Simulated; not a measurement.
# Bi4FeTa7, PBE: a self-consistent calculation at fixed positions

Program: an electronic-structure code (development build), plane waves with its own PAW datasets. The cell is a known structure type with other elements put in, at an estimated volume. It was generated, and needn't be a real material.

## Input

Lengths are in Å, energies in eV and positions fractional. Keys for the starting density, mixing and convergence are left out.

```yaml
crystal:
  lattice:
    - [0.0, 3.842766, 0.0]
    - [6.179557, -1.921383, 0.0]
    - [2.843203, 0.0, -11.089623]
  atoms:
    - { symbol: Bi, position: [0.12117, 0.24234, 0.07517] }
    - { symbol: Bi, position: [0.87883, 0.75766, 0.92483] }
    - { symbol: Bi, position: [0.32044, 0.64088, 0.33851] }
    - { symbol: Bi, position: [0.67956, 0.35912, 0.66149] }
    - { symbol: Fe, position: [0.0, 0.0, 0.5] }
    - { symbol: Ta, position: [0.9703, 0.9406, 0.3067] }
    - { symbol: Ta, position: [0.0297, 0.0594, 0.6933] }
    - { symbol: Ta, position: [0.2552, 0.5104, 0.8564] }
    - { symbol: Ta, position: [0.7448, 0.4896, 0.1436] }
    - { symbol: Ta, position: [0.3536, 0.7072, 0.5475] }
    - { symbol: Ta, position: [0.6464, 0.2928, 0.4525] }
    - { symbol: Ta, position: [0.5, 0.0, 0.0] }
kpoints:
  mp_grid: { grid: [5, 3, 2], shift: [0.0, 0.5, 0.0] }
magnetization:
  spin_polarized: false
scf:
  occupations: { method: fermi_dirac }
  lower_state_search: "off"
hamiltonian:
  pseudopotentials: { kind: paw }
  xc: pbe
basis:
  ecutwfc: 420
```

## Result

- Free energy: -123576.1005 eV per cell, -10298.0084 eV per atom (its zero depends on the PAW datasets)
- Energy extrapolated to zero smearing: -123575.8998 eV per cell
- Valence electrons: 167
- k-points at the start of the run: 16
- Spin: not polarised

Electrons near each atom are the smooth valence density's integral over a sphere (radii in Å: Bi 1.40, Fe 1.40, Ta 1.40). The spheres may overlap, only waves up to 11 Å⁻¹ are summed, and the values aren't ionic charges.

| Atom | Electrons |
|---|---|
| Bi 1 | 13.45 |
| Bi 2 | 13.45 |
| Bi 3 | 13.36 |
| Bi 4 | 13.36 |
| Fe 5 | 16.39 |
| Ta 6 | 11.26 |
| Ta 7 | 11.26 |
| Ta 8 | 11.12 |
| Ta 9 | 11.12 |
| Ta 10 | 11.16 |
| Ta 11 | 11.16 |
| Ta 12 | 11.15 |

Long-wave Fourier components of the smooth valence density, as its integral over the cell times exp(-iG·r), in electrons:

| h k l | d, Å | Re | Im |
|---|---|---|---|
| 0 0 1 | 11.090 | -9.86 | 0.00 |
| 0 1 0 | 5.986 | 3.71 | 0.00 |
| 0 1 1 | 5.918 | -4.16 | 0.00 |
| 0 0 2 | 5.545 | 25.0 | 0.00 |
| 0 1 -1 | 4.793 | -13.9 | 0.00 |
| 0 1 2 | 4.690 | -11.9 | 0.00 |
| 0 0 3 | 3.696 | 6.73 | 0.00 |
| 1 0 0 | 3.659 | 15.8 | 0.00 |
| 1 -1 0 | 3.659 | 15.8 | 0.00 |
| 0 1 -2 | 3.642 | 40.1 | 0.00 |
| 0 1 3 | 3.566 | -18.7 | 0.00 |
| 1 0 1 | 3.556 | -2.36 | 0.00 |
| 1 -1 -1 | 3.556 | -2.37 | 0.00 |
| 1 0 -1 | 3.399 | 0.57 | 0.00 |

This state isn't known to be the ground state.
